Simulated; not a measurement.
# Pd2La2Ge4, r2SCAN: a self-consistent calculation at fixed positions

Program: an electronic-structure code (development build), plane waves with its own PAW datasets. The cell is a known structure type with other elements put in, then strained and with its atoms displaced. It was generated, and needn't be a real material.

## Input

Lengths are in Å, energies in eV and positions fractional. Keys for the starting density, mixing and convergence are left out.

```yaml
crystal:
  lattice:
    - [4.345736, 0.000112, -0.000929]
    - [2.172738, -5.032158, -0.000336]
    - [0.001495, 0.000178, -6.994601]
  atoms:
    - { symbol: Pd, position: [0.648575, 0.595493, 0.718235] }
    - { symbol: Pd, position: [0.248693, 0.473704, 0.254296] }
    - { symbol: La, position: [0.511648, 0.159409, 0.768306] }
    - { symbol: La, position: [0.56413, 0.927236, 0.222326] }
    - { symbol: Ge, position: [0.183532, 0.677297, 0.953131] }
    - { symbol: Ge, position: [0.882198, 0.312689, 0.46414] }
    - { symbol: Ge, position: [0.915453, 0.241265, 0.046051] }
    - { symbol: Ge, position: [0.127412, 0.709457, 0.592896] }
kpoints:
  mp_grid: { grid: [5, 4, 3], shift: [0.0, 0.0, 0.0] }
magnetization:
  spin_polarized: false
scf:
  occupations: { method: fermi_dirac }
  lower_state_search: "off"
hamiltonian:
  pseudopotentials: { kind: paw }
  xc: r2scan
basis:
  ecutwfc: 500
```

## Result

- Free energy: -43714.9349 eV per cell, -5464.3669 eV per atom (its zero depends on the PAW datasets)
- Energy extrapolated to zero smearing: -43714.8662 eV per cell
- Valence electrons: 114
- k-points at the start of the run: 31
- Spin: not polarised

Electrons near each atom are the smooth valence density's integral over a sphere (radii in Å: Pd 1.40, La 1.40, Ge 1.40). The spheres may overlap, only waves up to 11 Å⁻¹ are summed, and the values aren't ionic charges.

| Atom | Electrons |
|---|---|
| Pd 1 | 17.82 |
| Pd 2 | 17.58 |
| La 3 | 8.48 |
| La 4 | 8.32 |
| Ge 5 | 13.30 |
| Ge 6 | 13.15 |
| Ge 7 | 13.10 |
| Ge 8 | 13.31 |

Long-wave Fourier components of the smooth valence density, as its integral over the cell times exp(-iG·r), in electrons:

| h k l | d, Å | Re | Im |
|---|---|---|---|
| 0 0 1 | 6.995 | 0.24 | 4.05 |
| 0 1 0 | 5.032 | -29.3 | 2.39 |
| 0 1 -1 | 4.085 | 23.2 | 0.08 |
| 0 1 1 | 4.085 | -10.3 | -3.56 |
| 1 0 0 | 3.990 | 10.5 | -4.97 |
| 1 1 0 | 3.990 | 12.3 | 3.13 |
| 0 0 2 | 3.497 | -3.43 | -9.95 |
| 1 0 1 | 3.466 | -12.4 | -13.2 |
| 1 1 1 | 3.466 | 11.6 | 11.9 |
| 1 0 -1 | 3.465 | 10.9 | 1.16 |
| 1 1 -1 | 3.465 | -6.05 | -3.61 |
| 0 1 -2 | 2.872 | 1.25 | -7.94 |
| 0 1 2 | 2.872 | 13.6 | -7.33 |
| 1 -1 0 | 2.656 | -21.4 | 14.5 |

This state isn't known to be the ground state.
